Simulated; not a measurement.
# Zn10Ag5Au5, PBE: a self-consistent calculation at fixed positions

Program: an electronic-structure code (development build), plane waves with its own PAW datasets. The cell is a slab in vacuum. It was generated, and needn't be a real material.

## Input

Lengths are in Å, energies in eV and positions fractional. Keys for the starting density, mixing and convergence are left out.

```yaml
crystal:
  lattice:
    - [4.456573, 0.0, 0.0]
    - [0.047207, -4.43956, 0.0]
    - [0.0, 0.0, 27.88873]
  atoms:
    - { symbol: Zn, position: [0.36085, 0.125534, 0.020189] }
    - { symbol: Zn, position: [0.767971, 0.628021, 0.137024] }
    - { symbol: Zn, position: [0.297727, 0.145314, 0.255223] }
    - { symbol: Zn, position: [0.858213, 0.58006, 0.372564] }
    - { symbol: Zn, position: [0.28302, 0.136965, 0.480338] }
    - { symbol: Zn, position: [0.892156, 0.647153, 0.026111] }
    - { symbol: Zn, position: [0.356098, 0.037407, 0.14936] }
    - { symbol: Zn, position: [0.803168, 0.657742, 0.246204] }
    - { symbol: Zn, position: [0.300687, 0.098932, 0.362999] }
    - { symbol: Zn, position: [0.782917, 0.597276, 0.474838] }
    - { symbol: Ag, position: [0.330029, 0.58052, 0.089338] }
    - { symbol: Ag, position: [0.834837, 0.16676, 0.190739] }
    - { symbol: Ag, position: [0.325585, 0.598133, 0.30573] }
    - { symbol: Ag, position: [0.784404, 0.088583, 0.424746] }
    - { symbol: Ag, position: [0.304083, 0.594572, 0.534866] }
    - { symbol: Au, position: [0.771301, 0.1337, 0.089876] }
    - { symbol: Au, position: [0.375899, 0.541702, 0.198047] }
    - { symbol: Au, position: [0.876419, 0.101731, 0.320407] }
    - { symbol: Au, position: [0.339349, 0.625831, 0.431757] }
    - { symbol: Au, position: [0.71692, 0.117213, 0.534688] }
kpoints:
  mp_grid: { grid: [4, 4, 1], shift: [0.0, 0.0, 0.0] }
magnetization:
  spin_polarized: false
scf:
  occupations: { method: fermi_dirac }
  lower_state_search: "off"
hamiltonian:
  pseudopotentials: { kind: paw }
  xc: pbe
basis:
  ecutwfc: 420
```

## Result

- Free energy: -136886.6668 eV per cell, -6844.3333 eV per atom (its zero depends on the PAW datasets)
- Energy extrapolated to zero smearing: -136886.5619 eV per cell
- Valence electrons: 310
- k-points at the start of the run: 10
- Spin: not polarised

Electrons near each atom are the smooth valence density's integral over a sphere (radii in Å: Zn 1.40, Ag 1.40, Au 1.40). The spheres may overlap, only waves up to 11 Å⁻¹ are summed, and the values aren't ionic charges.

| Atom | Electrons |
|---|---|
| Zn 1 | 10.94 |
| Zn 2 | 11.70 |
| Zn 3 | 11.46 |
| Zn 4 | 11.32 |
| Zn 5 | 11.50 |
| Zn 6 | 10.98 |
| Zn 7 | 11.57 |
| Zn 8 | 11.37 |
| Zn 9 | 11.56 |
| Zn 10 | 11.56 |
| Ag 11 | 18.21 |
| Ag 12 | 18.34 |
| Ag 13 | 18.15 |
| Ag 14 | 18.24 |
| Ag 15 | 18.02 |
| Au 16 | 17.97 |
| Au 17 | 18.17 |
| Au 18 | 18.04 |
| Au 19 | 18.04 |
| Au 20 | 17.78 |

Long-wave Fourier components of the smooth valence density, as its integral over the cell times exp(-iG·r), in electrons:

| h k l | d, Å | Re | Im |
|---|---|---|---|
| 0 0 1 | 27.889 | -41.9 | -166 |
| 0 0 2 | 13.944 | 32.4 | -17.1 |
| 0 0 3 | 9.296 | -40.9 | -37.4 |
| 0 0 4 | 6.972 | 15.8 | -15.1 |
| 0 0 5 | 5.578 | -17.1 | 1.22 |
| 0 0 6 | 4.648 | 11.0 | -19.4 |
| 1 0 0 | 4.456 | -17.9 | 2.23 |
| 0 1 0 | 4.440 | -7.87 | -8.83 |
| 1 0 1 | 4.401 | 2.55 | 6.30 |
| 1 0 -1 | 4.401 | 0.15 | -1.30 |
| 0 1 1 | 4.384 | -7.78 | 4.81 |
| 0 1 -1 | 4.384 | 4.27 | -4.94 |
| 1 0 2 | 4.245 | -2.67 | 20.5 |
| 1 0 -2 | 4.245 | -15.2 | -12.6 |

This state isn't known to be the ground state.
